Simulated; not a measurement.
# Cl4Hg2Au2S2, PBE: a self-consistent calculation at fixed positions

Program: an electronic-structure code (development build), plane waves with its own PAW datasets. The cell is a known structure type with other elements put in, at an estimated volume. It was generated, and needn't be a real material.

## Input

Lengths are in Å, energies in eV and positions fractional. Keys for the starting density, mixing and convergence are left out.

```yaml
crystal:
  lattice:
    - [3.916408, 0.0, 0.0]
    - [1.958204, -6.761746, 0.0]
    - [0.0, 0.0, -8.70269]
  atoms:
    - { symbol: Cl, position: [0.34378, 0.31244, 0.43785] }
    - { symbol: Cl, position: [0.65622, 0.68756, 0.93785] }
    - { symbol: Cl, position: [0.65622, 0.68756, 0.56215] }
    - { symbol: Cl, position: [0.34378, 0.31244, 0.06215] }
    - { symbol: Hg, position: [0.29152, 0.41696, 0.75] }
    - { symbol: Hg, position: [0.70848, 0.58304, 0.25] }
    - { symbol: Au, position: [0.0, 0.0, 0.5] }
    - { symbol: Au, position: [0.0, 0.0, 0.0] }
    - { symbol: S, position: [0.91903, 0.16194, 0.75] }
    - { symbol: S, position: [0.08097, 0.83806, 0.25] }
kpoints:
  mp_grid: { grid: [5, 3, 2], shift: [0.5, 0.0, 0.0] }
magnetization:
  spin_polarized: false
scf:
  occupations: { method: fermi_dirac }
  lower_state_search: "off"
hamiltonian:
  pseudopotentials: { kind: paw }
  xc: pbe
basis:
  ecutwfc: 420
```

## Result

- Free energy: -60048.4484 eV per cell, -6004.8448 eV per atom (its zero depends on the PAW datasets)
- Energy extrapolated to zero smearing: -60048.3445 eV per cell
- Valence electrons: 118
- k-points at the start of the run: 16
- Spin: not polarised

Electrons near each atom are the smooth valence density's integral over a sphere (radii in Å: Cl 1.28, Hg 1.40, Au 1.40, S 1.32). The spheres may overlap, only waves up to 11 Å⁻¹ are summed, and the values aren't ionic charges.

| Atom | Electrons |
|---|---|
| Cl 1 | 6.10 |
| Cl 2 | 6.10 |
| Cl 3 | 6.10 |
| Cl 4 | 6.10 |
| Hg 5 | 18.39 |
| Hg 6 | 18.39 |
| Au 7 | 17.66 |
| Au 8 | 17.66 |
| S 9 | 5.31 |
| S 10 | 5.31 |

Long-wave Fourier components of the smooth valence density, as its integral over the cell times exp(-iG·r), in electrons:

| h k l | d, Å | Re | Im |
|---|---|---|---|
| 0 1 0 | 6.762 | -1.00 | 0.00 |
| 0 1 1 | 5.340 | 16.7 | 0.00 |
| 0 1 -1 | 5.340 | -16.7 | 0.00 |
| 0 0 2 | 4.351 | 4.71 | 0.00 |
| 1 0 0 | 3.762 | 15.9 | 0.00 |
| 1 1 0 | 3.762 | 15.9 | 0.00 |
| 0 1 2 | 3.659 | 43.4 | 0.00 |
| 0 1 -2 | 3.659 | 43.4 | 0.00 |
| 1 0 1 | 3.453 | 18.3 | 0.00 |
| 1 0 -1 | 3.453 | -18.3 | 0.00 |
| 1 1 1 | 3.453 | -18.3 | 0.00 |
| 1 1 -1 | 3.453 | 18.3 | 0.00 |
| 0 2 0 | 3.381 | 25.0 | 0.00 |
| 0 2 1 | 3.151 | -13.6 | 0.00 |

This state isn't known to be the ground state.
